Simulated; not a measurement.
# Ir2LiO6Ag3, PBE: a self-consistent calculation at fixed positions

Program: an electronic-structure code (development build), plane waves with its own PAW datasets. The cell is disordered. It was generated, and needn't be a real material.

## Input

Lengths are in Å, energies in eV and positions fractional. Keys for the starting density, mixing and convergence are left out.

```yaml
crystal:
  lattice:
    - [5.196097, 0.707237, -0.91128]
    - [-0.10977, 5.771927, 0.185651]
    - [0.341187, 0.870397, 5.414023]
  atoms:
    - { symbol: Ir, position: [0.897554, 0.491815, 0.597892] }
    - { symbol: Ir, position: [0.571625, 0.23141, 0.87259] }
    - { symbol: Li, position: [0.889687, 0.542166, 0.076606] }
    - { symbol: O, position: [0.294473, 0.502927, 0.005027] }
    - { symbol: O, position: [0.922089, 0.025865, 0.493272] }
    - { symbol: O, position: [0.707084, 0.268307, 0.303488] }
    - { symbol: O, position: [0.979395, 0.803046, 0.306791] }
    - { symbol: O, position: [0.482298, 0.871374, 0.788775] }
    - { symbol: O, position: [0.680567, 0.97594, 0.246087] }
    - { symbol: Ag, position: [0.293919, 0.255166, 0.399212] }
    - { symbol: Ag, position: [0.079873, 0.964809, 0.912817] }
    - { symbol: Ag, position: [0.405876, 0.728283, 0.422918] }
kpoints:
  mp_grid: { grid: [4, 3, 4], shift: [0.0, 0.0, 0.5] }
magnetization:
  spin_polarized: false
scf:
  occupations: { method: fermi_dirac }
  lower_state_search: "off"
hamiltonian:
  pseudopotentials: { kind: paw }
  xc: pbe
basis:
  ecutwfc: 420
```

## Result

- Free energy: -50227.6114 eV per cell, -4185.6343 eV per atom (its zero depends on the PAW datasets)
- Energy extrapolated to zero smearing: -50227.4265 eV per cell
- Valence electrons: 130
- k-points at the start of the run: 24
- Spin: not polarised

Electrons near each atom are the smooth valence density's integral over a sphere (radii in Å: Ir 1.40, Li 1.40, O 0.95, Ag 1.40). The spheres may overlap, only waves up to 11 Å⁻¹ are summed, and the values aren't ionic charges.

| Atom | Electrons |
|---|---|
| Ir 1 | 15.53 |
| Ir 2 | 15.46 |
| Li 3 | 2.84 |
| O 4 | 5.37 |
| O 5 | 5.34 |
| O 6 | 5.38 |
| O 7 | 5.45 |
| O 8 | 5.37 |
| O 9 | 5.41 |
| Ag 10 | 17.97 |
| Ag 11 | 17.89 |
| Ag 12 | 17.94 |

Long-wave Fourier components of the smooth valence density, as its integral over the cell times exp(-iG·r), in electrons:

| h k l | d, Å | Re | Im |
|---|---|---|---|
| 0 1 0 | 5.625 | 8.52 | -7.05 |
| 0 0 1 | 5.362 | -15.5 | -2.18 |
| 1 0 0 | 5.259 | -3.82 | -9.30 |
| 0 1 1 | 4.340 | 18.0 | -2.96 |
| 1 1 0 | 4.113 | 8.96 | 4.19 |
| 1 0 -1 | 3.980 | 8.76 | -2.99 |
| 1 -1 0 | 3.618 | -1.10 | -8.47 |
| 1 0 1 | 3.563 | -2.64 | 7.74 |
| 0 1 -1 | 3.543 | 11.0 | -4.69 |
| 1 1 1 | 3.363 | 24.3 | 18.2 |
| 1 -1 -1 | 3.332 | -11.0 | -5.06 |
| 1 1 -1 | 3.173 | 6.89 | 11.2 |
| 0 2 0 | 2.813 | -6.33 | 8.17 |
| 1 -1 1 | 2.750 | 14.0 | -19.3 |

This state isn't known to be the ground state.
